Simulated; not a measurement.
# La2O2Se, HSE06: a self-consistent calculation at fixed positions

Program: an electronic-structure code (development build), plane waves with its own PAW datasets. The cell is strained, with displaced atoms. It was generated, and needn't be a real material.

## Input

Lengths are in Å, energies in eV and positions fractional. Keys for the starting density, mixing and convergence are left out.

```yaml
crystal:
  lattice:
    - [1.980322, 3.612535, -0.003943]
    - [-2.134284, 3.701425, -0.018938]
    - [0.026247, -0.023123, 7.225837]
  atoms:
    - { symbol: La, position: [0.348344, 0.331987, 0.28901] }
    - { symbol: La, position: [0.670039, 0.656075, 0.714698] }
    - { symbol: O, position: [0.330644, 0.352659, 0.62598] }
    - { symbol: O, position: [0.649952, 0.657878, 0.384642] }
    - { symbol: Se, position: [0.994213, 0.999868, 0.991959] }
kpoints:
  mp_grid: { grid: [3, 3, 2], shift: [0, 0, 0] }
magnetization:
  spin_polarized: false
scf:
  occupations: { method: fermi_dirac }
hamiltonian:
  pseudopotentials: { kind: paw }
  xc: hse06
basis:
  ecutwfc: 420
```

## Result

The hybrid ran on the mesh above. Its free energy and density were then corrected to a 5×5×3 mesh, by adding the change that a PBE run showed between the two meshes.

- Free energy: -19124.9623 eV per cell, -3824.9925 eV per atom (its zero depends on the PAW datasets)
- Valence electrons: 50
- k-points at the start of the run: 10
- Spin: not polarised

Electrons near each atom are the smooth valence density's integral over a sphere (radii in Å: La 1.40, O 0.95, Se 1.40). The spheres may overlap, only waves up to 11 Å⁻¹ are summed, and the values aren't ionic charges.

| Atom | Electrons |
|---|---|
| La 1 | 8.11 |
| La 2 | 8.16 |
| O 3 | 5.69 |
| O 4 | 5.69 |
| Se 5 | 15.15 |

Long-wave Fourier components of the smooth valence density, as the integral over the cell of the density times exp(-iG·r), in electrons:

| h k l | d, Å | Re | Im |
|---|---|---|---|
| 0 0 1 | 7.226 | 2.41 | 1.11 |
| 1 1 0 | 3.654 | 3.61 | 0.43 |
| 0 1 0 | 3.651 | 0.75 | 0.01 |
| 0 0 2 | 3.613 | 3.40 | 1.39 |
| 1 0 0 | 3.520 | 1.16 | 0.42 |
| 0 1 -1 | 3.271 | 18.9 | -0.14 |
| 1 1 -1 | 3.269 | 13.5 | 0.46 |
| 1 1 1 | 3.253 | 16.9 | 0.74 |
| 0 1 1 | 3.246 | 14.6 | -0.21 |
| 1 0 1 | 3.168 | 14.5 | 1.68 |
| 1 0 -1 | 3.161 | 17.8 | -0.69 |
| 0 1 -2 | 2.580 | 16.6 | -0.74 |
| 1 1 -2 | 2.577 | 6.86 | -1.32 |
| 1 1 2 | 2.561 | 16.9 | 1.06 |

This state isn't known to be the ground state.
